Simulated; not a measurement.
# IrCs2F6, a composed functional: a self-consistent calculation at fixed positions

Program: an electronic-structure code (development build), plane waves with its own PAW datasets. The cell is strained, with displaced atoms. It was generated, and needn't be a real material.

## Input

Lengths are in Å, energies in eV and positions fractional. Keys for the starting density, mixing and convergence are left out.

```yaml
crystal:
  lattice:
    - [6.140483, -0.157986, 0.280099]
    - [-3.207062, 5.550835, -0.023608]
    - [0.224739, 0.107881, 5.084395]
  atoms:
    - { symbol: Ir, position: [0.0159, 0.014444, 0.536404] }
    - { symbol: Cs, position: [0.659228, 0.309177, 0.192361] }
    - { symbol: Cs, position: [0.376426, 0.677352, 0.790482] }
    - { symbol: F, position: [0.204677, 0.309564, 0.296743] }
    - { symbol: F, position: [0.67593, 0.843956, 0.288481] }
    - { symbol: F, position: [0.162332, 0.859239, 0.280034] }
    - { symbol: F, position: [0.292225, 0.125346, 0.723931] }
    - { symbol: F, position: [0.850922, 0.679003, 0.724522] }
    - { symbol: F, position: [0.873648, 0.12779, 0.687827] }
kpoints:
  mp_grid: { grid: [4, 4, 4], shift: [0.0, 0.0, 0.5] }
magnetization:
  spin_polarized: false
scf:
  occupations: { method: gaussian, width: 0.0767 }
  lower_state_search: "off"
hamiltonian:
  pseudopotentials: { kind: paw }
  xc: { exchange: r2scan, correlation: pbe }
basis:
  ecutwfc: 500
```

## Result

- Free energy: -28176.3173 eV per cell, -3130.7019 eV per atom (its zero depends on the PAW datasets)
- Energy extrapolated to zero smearing: -28176.2913 eV per cell
- Valence electrons: 77
- k-points at the start of the run: 32
- Spin: not polarised

Electrons near each atom are the smooth valence density's integral over a sphere (radii in Å: Ir 1.40, Cs 1.40, F 0.96). The spheres may overlap, only waves up to 11 Å⁻¹ are summed, and the values aren't ionic charges.

| Atom | Electrons |
|---|---|
| Ir 1 | 17.59 |
| Cs 2 | 6.71 |
| Cs 3 | 6.72 |
| F 4 | 6.75 |
| F 5 | 6.69 |
| F 6 | 6.74 |
| F 7 | 6.81 |
| F 8 | 6.73 |
| F 9 | 7.21 |

Long-wave Fourier components of the smooth valence density, as its integral over the cell times exp(-iG·r), in electrons:

| h k l | d, Å | Re | Im |
|---|---|---|---|
| 1 -1 0 | 5.463 | 20.9 | -0.76 |
| 0 1 0 | 5.462 | 20.6 | -0.21 |
| 1 0 0 | 5.218 | 15.1 | -2.94 |
| 0 0 1 | 5.065 | -18.8 | 2.86 |
| 1 0 1 | 3.831 | -17.0 | 7.20 |
| 1 -1 1 | 3.828 | -14.7 | 1.89 |
| 0 1 1 | 3.802 | -15.5 | 4.26 |
| 0 1 -1 | 3.632 | -14.4 | -1.08 |
| 1 -1 -1 | 3.610 | -15.8 | -5.61 |
| 1 0 -1 | 3.466 | -12.0 | -3.95 |
| 1 -2 0 | 3.205 | 7.99 | 2.97 |
| 2 -1 0 | 3.058 | 5.31 | -5.35 |
| 1 1 0 | 3.058 | 5.26 | -3.60 |
| 2 -2 0 | 2.731 | -9.91 | 4.33 |

This state isn't known to be the ground state.
